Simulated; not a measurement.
# FeO2H2, a composed functional: a self-consistent calculation at fixed positions

Program: an electronic-structure code (development build), plane waves with its own PAW datasets. The cell is a known structure type with other elements put in, at an estimated volume. It was generated, and needn't be a real material.

## Input

Lengths are in Å, energies in eV and positions fractional. Keys for the starting density, mixing and convergence are left out.

```yaml
crystal:
  lattice:
    - [3.177069, 0.0, 0.0]
    - [-1.588534, 2.751424, 0.0]
    - [0.0, 0.0, 4.68005]
  atoms:
    - { symbol: Fe, position: [0.0, 0.0, 0.0], spin: 4.0 }
    - { symbol: O, position: [0.3333, 0.6667, 0.2153] }
    - { symbol: O, position: [0.6667, 0.3333, 0.7847] }
    - { symbol: H, position: [0.3333, 0.6667, 0.4537] }
    - { symbol: H, position: [0.6667, 0.3333, 0.5463] }
kpoints:
  mp_grid: { grid: [6, 6, 4], shift: [0, 0, 0] }
magnetization:
  spin_polarized: true
scf:
  occupations: { method: fermi_dirac }
hamiltonian:
  pseudopotentials: { kind: paw }
  xc: { preset: r2scan0, exx: 0.34 }
basis:
  ecutwfc: 500
```

## Result

- Free energy: -5652.0293 eV per cell, -1130.4059 eV per atom (its zero depends on the PAW datasets)
- Energy extrapolated to zero smearing: -5652.0293 eV per cell
- Valence electrons: 30
- k-points at the start of the run: 47
- Spin: collinear
- Total spin moment of the cell: about 4.0 μB

Electrons near each atom are the smooth valence density's integral over a sphere (radii in Å: Fe 1.40, O 0.95, H 0.66). The spheres may overlap, only waves up to 11 Å⁻¹ are summed, and the values aren't ionic charges. The spin moments are the program's own, from other spheres that don't overlap.

| Atom | Electrons | Spin moment, μB |
|---|---|---|
| Fe 1 | 15.55 | 3.54 |
| O 2 | 5.83 | 0.06 |
| O 3 | 5.83 | 0.06 |
| H 4 | 0.75 | 0.00 |
| H 5 | 0.75 | 0.00 |

Long-wave Fourier components of the smooth valence density, as its integral over the cell times exp(-iG·r), in electrons:

| h k l | d, Å | Re | Im |
|---|---|---|---|
| 0 0 1 | 4.680 | 14.5 | 0.00 |
| 1 0 0 | 2.751 | 6.18 | 0.00 |
| 0 1 0 | 2.751 | 6.18 | 0.00 |
| 1 -1 0 | 2.751 | 6.18 | 0.00 |
| 1 0 1 | 2.372 | 2.83 | 0.00 |
| 1 0 -1 | 2.372 | 15.9 | 0.00 |
| 0 1 1 | 2.372 | 15.9 | 0.00 |
| 0 1 -1 | 2.372 | 2.83 | 0.00 |
| 1 -1 1 | 2.372 | 15.9 | 0.00 |
| 1 -1 -1 | 2.372 | 2.83 | 0.00 |
| 0 0 2 | 2.340 | 3.35 | 0.00 |
| 0 1 2 | 1.782 | 11.2 | 0.00 |
| 0 1 -2 | 1.782 | 7.99 | 0.00 |
| 1 0 2 | 1.782 | 7.99 | 0.00 |

This state isn't known to be the ground state. A hybrid can settle in a wrong state on a partly filled d or f shell, so these values are doubtful.
